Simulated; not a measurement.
# H2Y2C, PBE: a self-consistent calculation at fixed positions

Program: an electronic-structure code (development build), plane waves with its own PAW datasets. The cell is strained, with displaced atoms. It was generated, and needn't be a real material.

## Input

Lengths are in Å, energies in eV and positions fractional. Keys for the starting density, mixing and convergence are left out.

```yaml
crystal:
  lattice:
    - [1.683361, 3.013296, -0.011588]
    - [-1.77245, 3.064732, -0.034938]
    - [0.038308, -0.044069, 5.921319]
  atoms:
    - { symbol: H, position: [0.371486, 0.309496, 0.607427] }
    - { symbol: H, position: [0.670063, 0.659264, 0.411924] }
    - { symbol: "Y", position: [0.310526, 0.367887, 0.247397] }
    - { symbol: "Y", position: [0.695249, 0.652319, 0.778485] }
    - { symbol: C, position: [0.051067, 0.945219, 0.994348] }
kpoints:
  mp_grid: { grid: [6, 6, 3], shift: [0.5, 0.5, 0.5] }
magnetization:
  spin_polarized: false
scf:
  occupations: { method: cold, width: 0.0984 }
  lower_state_search: "off"
hamiltonian:
  pseudopotentials: { kind: paw }
  xc: pbe
basis:
  ecutwfc: 420
```

## Result

- Free energy: -7982.1940 eV per cell, -1596.4388 eV per atom (its zero depends on the PAW datasets)
- Energy extrapolated to zero smearing: -7982.1942 eV per cell
- Valence electrons: 28
- k-points at the start of the run: 54
- Spin: not polarised

Electrons near each atom are the smooth valence density's integral over a sphere (radii in Å: H 0.66, Y 1.40, C 1.06). The spheres may overlap, only waves up to 11 Å⁻¹ are summed, and the values aren't ionic charges.

| Atom | Electrons |
|---|---|
| H 1 | 0.71 |
| H 2 | 0.72 |
| Y 3 | 9.08 |
| Y 4 | 9.16 |
| C 5 | 3.77 |

Long-wave Fourier components of the smooth valence density, as its integral over the cell times exp(-iG·r), in electrons:

| h k l | d, Å | Re | Im |
|---|---|---|---|
| 0 0 1 | 5.920 | 3.92 | 0.11 |
| 0 1 0 | 3.042 | -5.11 | 1.26 |
| 1 1 0 | 3.038 | -3.65 | 0.54 |
| 1 0 0 | 2.966 | -2.33 | -0.62 |
| 0 0 2 | 2.960 | -7.17 | 1.75 |
| 0 1 -1 | 2.726 | 8.70 | 0.84 |
| 1 1 -1 | 2.719 | -5.02 | 0.01 |
| 1 1 1 | 2.687 | 9.40 | -1.04 |
| 0 1 1 | 2.685 | -4.34 | 2.00 |
| 1 0 1 | 2.656 | -5.37 | 0.02 |
| 1 0 -1 | 2.648 | 10.2 | -0.30 |
| 0 1 -2 | 2.142 | 6.98 | 1.07 |
| 1 1 -2 | 2.136 | 2.42 | 0.04 |
| 1 1 2 | 2.105 | 6.09 | -0.96 |

This state isn't known to be the ground state.
